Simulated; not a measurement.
# CdGa2Se4, r2SCAN: a self-consistent calculation at fixed positions

Program: an electronic-structure code (development build), plane waves with its own PAW datasets. The cell is a known structure type with other elements put in, at an estimated volume, with no exact symmetry. It was generated, and needn't be a real material.

## Input

Lengths are in Å, energies in eV and positions fractional. Keys for the starting density, mixing and convergence are left out.

```yaml
crystal:
  lattice:
    - [-0.05042104, 5.69839775, 0.08936035]
    - [5.81306243, -0.05042104, -0.04959726]
    - [2.9293878, 2.7373853, -5.66671791]
  atoms:
    - { symbol: Cd, position: [0.998644, 0.015625, 0.009262] }
    - { symbol: Ga, position: [0.75057, 0.247071, 0.51082] }
    - { symbol: Ga, position: [0.486656, 0.498329, 0.014281] }
    - { symbol: Se, position: [0.389954, 0.412173, 0.72312] }
    - { symbol: Se, position: [0.582936, 0.133297, 0.284038] }
    - { symbol: Se, position: [0.881796, 0.884252, 0.687809] }
    - { symbol: Se, position: [0.134271, 0.610529, 0.271734] }
kpoints:
  mp_grid: { grid: [4, 4, 3], shift: [0.0, 0.0, 0.5] }
magnetization:
  spin_polarized: false
scf:
  occupations: { method: fermi_dirac }
  lower_state_search: "off"
hamiltonian:
  pseudopotentials: { kind: paw }
  xc: r2scan
basis:
  ecutwfc: 500
```

## Result

- Free energy: -37765.9582 eV per cell, -5395.1369 eV per atom (its zero depends on the PAW datasets)
- Energy extrapolated to zero smearing: -37765.9582 eV per cell
- Valence electrons: 110
- k-points at the start of the run: 26
- Spin: not polarised

Electrons near each atom are the smooth valence density's integral over a sphere (radii in Å: Cd 1.40, Ga 1.40, Se 1.40). The spheres may overlap, only waves up to 11 Å⁻¹ are summed, and the values aren't ionic charges.

| Atom | Electrons |
|---|---|
| Cd 1 | 18.63 |
| Ga 2 | 12.18 |
| Ga 3 | 11.97 |
| Se 4 | 15.05 |
| Se 5 | 15.09 |
| Se 6 | 15.08 |
| Se 7 | 15.07 |

Long-wave Fourier components of the smooth valence density, as the integral over the cell of the density times exp(-iG·r), in electrons:

| h k l | d, Å | Re | Im |
|---|---|---|---|
| 0 0 1 | 5.684 | 4.72 | -2.05 |
| 0 1 1 | 5.210 | 1.25 | 7.44 |
| 1 0 0 | 5.156 | 2.80 | 7.36 |
| 0 1 0 | 5.140 | 3.30 | -12.3 |
| 1 0 1 | 5.031 | 0.91 | -12.4 |
| 1 -1 0 | 4.103 | 16.3 | 2.56 |
| 1 1 1 | 4.034 | 16.1 | -4.69 |
| 1 -1 -1 | 3.382 | 34.4 | -40.2 |
| 1 1 0 | 3.305 | 35.2 | 45.1 |
| 1 -1 1 | 3.275 | 27.0 | 43.7 |
| 1 1 2 | 3.274 | 34.8 | -47.7 |
| 1 0 -1 | 3.200 | 7.61 | -12.9 |
| 0 1 2 | 3.199 | 12.9 | -11.6 |
| 0 1 -1 | 3.150 | 4.00 | 6.95 |

This state isn't known to be the ground state.
